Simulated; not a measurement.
# CaV, PBE +U with spin-orbit coupling: a self-consistent calculation at fixed positions

Program: an electronic-structure code (development build), plane waves with its own PAW datasets. The cell is a known structure type with other elements put in, then strained and with its atoms displaced. It was generated, and needn't be a real material.

## Input

Lengths are in Å, energies in eV and positions fractional. Keys for the starting density, mixing and convergence are left out.

```yaml
crystal:
  lattice:
    - [3.448903, 0.005925, 0.006046]
    - [0.005925, 3.471634, 0.003284]
    - [0.006046, 0.003284, 3.402934]
  atoms:
    - { symbol: Ca, position: [0.956857, 0.023439, 0.011779] }
    - { symbol: V, position: [0.456535, 0.457554, 0.492328], spin: 2, spin_axis: [0.00178, 0.00097, 1.0] }
kpoints:
  mp_grid: { grid: [5, 5, 5], shift: [0.5, 0.0, 0.5] }
magnetization:
  noncollinear: true
  spin_orbit: true
scf:
  occupations: { method: fermi_dirac }
hamiltonian:
  pseudopotentials: { kind: paw_fr }
  xc: pbe
  hubbard:
    projectors: all-electron-ortho-atomic
    sites: [{ species: V, l: d, u_eff: 3.74 }]
basis:
  ecutwfc: 420
```

## Result

- Free energy: -4725.3810 eV per cell, -2362.6905 eV per atom (its zero depends on the PAW datasets)
- Energy extrapolated to zero smearing: -4725.3689 eV per cell
- Valence electrons: 23
- k-points at the start of the run: 125
- Spin: spinor wavefunctions
- Total spin moment of the cell: about (0.0, 0.0, 4.8) μB

Electrons near each atom are the smooth valence density's integral over a sphere (radii in Å: Ca 1.40, V 1.40). The spheres may overlap, only waves up to 11 Å⁻¹ are summed, and the values aren't ionic charges. The spin moments are the program's own, under a smooth weight round each atom that overlaps its neighbours', so an atom can show some of a neighbour's spin and they needn't add up to the total.

| Atom | Electrons | Spin moment (x, y, z), μB |
|---|---|---|
| Ca 1 | 8.75 | 0.00, 0.00, 0.36 |
| V 2 | 12.06 | 0.01, 0.00, 2.95 |

Eigenvalues of the Hubbard occupation matrices (spin and orbital together):

- V 2 3d: 0.01 0.01 0.01 0.02 0.03 0.58 0.63 0.94 0.94 0.95

Long-wave Fourier components of the smooth valence density, as its integral over the cell times exp(-iG·r), in electrons:

| h k l | d, Å | Re | Im |
|---|---|---|---|
| 0 1 0 | 3.472 | -2.67 | -3.36 |
| 1 0 0 | 3.449 | -2.83 | -0.81 |
| 0 0 1 | 3.403 | -2.93 | -0.90 |
| 1 1 0 | 2.451 | 10.7 | 4.24 |
| 1 -1 0 | 2.442 | 11.3 | 1.92 |
| 0 1 1 | 2.433 | 11.2 | 1.19 |
| 0 1 -1 | 2.428 | 11.5 | 1.20 |
| 1 0 1 | 2.427 | 11.2 | 3.14 |
| 1 0 -1 | 2.418 | 11.2 | 3.12 |
| 1 1 1 | 1.992 | -1.20 | -3.03 |
| 1 -1 1 | 1.985 | -2.37 | 0.90 |
| 1 1 -1 | 1.985 | -1.56 | -2.01 |
| 1 -1 -1 | 1.983 | -2.58 | 1.93 |
| 0 2 0 | 1.736 | 6.84 | 1.65 |

This state isn't known to be the ground state.
